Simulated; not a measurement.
# La2Se2, a composed functional: a self-consistent calculation at fixed positions

Program: an electronic-structure code (development build), plane waves with its own PAW datasets. The cell is strained, with displaced atoms. It was generated, and needn't be a real material.

## Input

Lengths are in Å, energies in eV and positions fractional. Keys for the starting density, mixing and convergence are left out.

```yaml
crystal:
  lattice:
    - [-3.005272, 5.842782, 3.147396]
    - [2.955294, 0.017422, 3.062574]
    - [3.033106, 2.965503, -0.06039]
  atoms:
    - { symbol: La, position: [0.002126, 0.005365, 0.026449] }
    - { symbol: La, position: [0.485312, 0.505979, 0.995728] }
    - { symbol: Se, position: [0.239027, 0.763459, 0.525665] }
    - { symbol: Se, position: [0.744397, 0.234265, 0.504163] }
kpoints:
  mp_grid: { grid: [2, 3, 3], shift: [0, 0, 0] }
magnetization:
  spin_polarized: false
scf:
  occupations: { method: fermi_dirac, width: 0.1012 }
hamiltonian:
  pseudopotentials: { kind: paw }
  xc:
    exchange: pbe
    correlation: pbe
    exx: { coeff: 0.486, omega: 0.101 }
basis:
  ecutwfc: 420
```

## Result

The hybrid ran on the mesh above. Its free energy and density were then corrected to a 3×5×5 mesh, by adding the change that a PBE run showed between the two meshes.

- Free energy: -23470.7902 eV per cell, -5867.6976 eV per atom (its zero depends on the PAW datasets)
- Valence electrons: 54
- k-points at the start of the run: 10
- Spin: not polarised

Electrons near each atom are the smooth valence density's integral over a sphere (radii in Å: La 1.40, Se 1.40). The spheres may overlap, only waves up to 11 Å⁻¹ are summed, and the values aren't ionic charges.

| Atom | Electrons |
|---|---|
| La 1 | 8.17 |
| La 2 | 8.16 |
| Se 3 | 15.29 |
| Se 4 | 15.23 |

Long-wave Fourier components of the smooth valence density, as its integral over the cell times exp(-iG·r), in electrons:

| h k l | d, Å | Re | Im |
|---|---|---|---|
| 1 0 0 | 6.987 | 0.54 | -0.93 |
| 0 1 0 | 3.686 | 2.27 | 0.00 |
| 0 1 1 | 3.612 | -3.96 | -0.63 |
| 1 0 1 | 3.602 | 1.19 | -1.67 |
| 0 0 1 | 3.550 | -13.9 | 1.55 |
| 2 0 0 | 3.493 | -14.0 | -1.71 |
| 1 1 1 | 3.460 | -13.8 | 0.16 |
| 1 -1 0 | 3.432 | -13.9 | -0.33 |
| 1 1 0 | 3.113 | 30.7 | 1.35 |
| 1 -1 -1 | 3.005 | 29.2 | 4.11 |
| 2 0 1 | 2.939 | 28.8 | 0.29 |
| 1 0 -1 | 2.856 | -1.82 | 0.08 |
| 2 1 1 | 2.759 | 2.56 | -1.28 |
| 2 -1 0 | 2.699 | -2.45 | -0.92 |

This state isn't known to be the ground state.
